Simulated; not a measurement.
# InLu3N, PBE: a self-consistent calculation at fixed positions

Program: an electronic-structure code (development build), plane waves with its own PAW datasets. The cell is strained, with displaced atoms. It was generated, and needn't be a real material.

## Input

Lengths are in Å, energies in eV and positions fractional. Keys for the starting density, mixing and convergence are left out.

```yaml
crystal:
  lattice:
    - [4.614611, 0.009026, 0.006035]
    - [0.009026, 4.610467, 0.0006]
    - [0.006035, 0.0006, 4.588066]
  atoms:
    - { symbol: In, position: [0.995907, 0.991615, 0.011795] }
    - { symbol: Lu, position: [0.492173, 0.503476, 0.990394] }
    - { symbol: Lu, position: [0.996467, 0.500542, 0.519986] }
    - { symbol: Lu, position: [0.497504, 0.006538, 0.494542] }
    - { symbol: "N", position: [0.505667, 0.489483, 0.492627] }
kpoints:
  mp_grid: { grid: [4, 4, 4], shift: [0.0, 0.5, 0.5] }
magnetization:
  spin_polarized: false
scf:
  occupations: { method: fermi_dirac }
  lower_state_search: "off"
hamiltonian:
  pseudopotentials: { kind: paw }
  xc: pbe
basis:
  ecutwfc: 420
```

## Result

- Free energy: -50183.7681 eV per cell, -10036.7536 eV per atom (its zero depends on the PAW datasets)
- Energy extrapolated to zero smearing: -50183.7369 eV per cell
- Valence electrons: 93
- k-points at the start of the run: 32
- Spin: not polarised

Electrons near each atom are the smooth valence density's integral over a sphere (radii in Å: In 1.40, Lu 1.40, N 1.02). The spheres may overlap, only waves up to 11 Å⁻¹ are summed, and the values aren't ionic charges.

| Atom | Electrons |
|---|---|
| In 1 | 11.65 |
| Lu 2 | 23.08 |
| Lu 3 | 23.07 |
| Lu 4 | 23.08 |
| N 5 | 4.97 |

Long-wave Fourier components of the smooth valence density, as its integral over the cell times exp(-iG·r), in electrons:

| h k l | d, Å | Re | Im |
|---|---|---|---|
| 1 0 0 | 4.615 | -15.0 | -0.48 |
| 0 1 0 | 4.610 | -15.0 | -0.08 |
| 0 0 1 | 4.588 | -14.9 | 2.21 |
| 1 1 0 | 3.268 | -6.17 | 1.37 |
| 1 0 1 | 3.258 | -5.97 | 0.43 |
| 1 -1 0 | 3.255 | -6.18 | -0.81 |
| 0 1 1 | 3.252 | -6.32 | -2.64 |
| 0 1 -1 | 3.252 | -6.25 | 6.13 |
| 1 0 -1 | 3.249 | -6.01 | -2.27 |
| 1 1 1 | 2.664 | 51.3 | -0.38 |
| 1 1 -1 | 2.659 | 51.1 | 1.88 |
| 1 -1 1 | 2.657 | 51.0 | 1.45 |
| 1 -1 -1 | 2.653 | 51.1 | 3.70 |
| 2 0 0 | 2.307 | 51.2 | 2.59 |

This state isn't known to be the ground state.
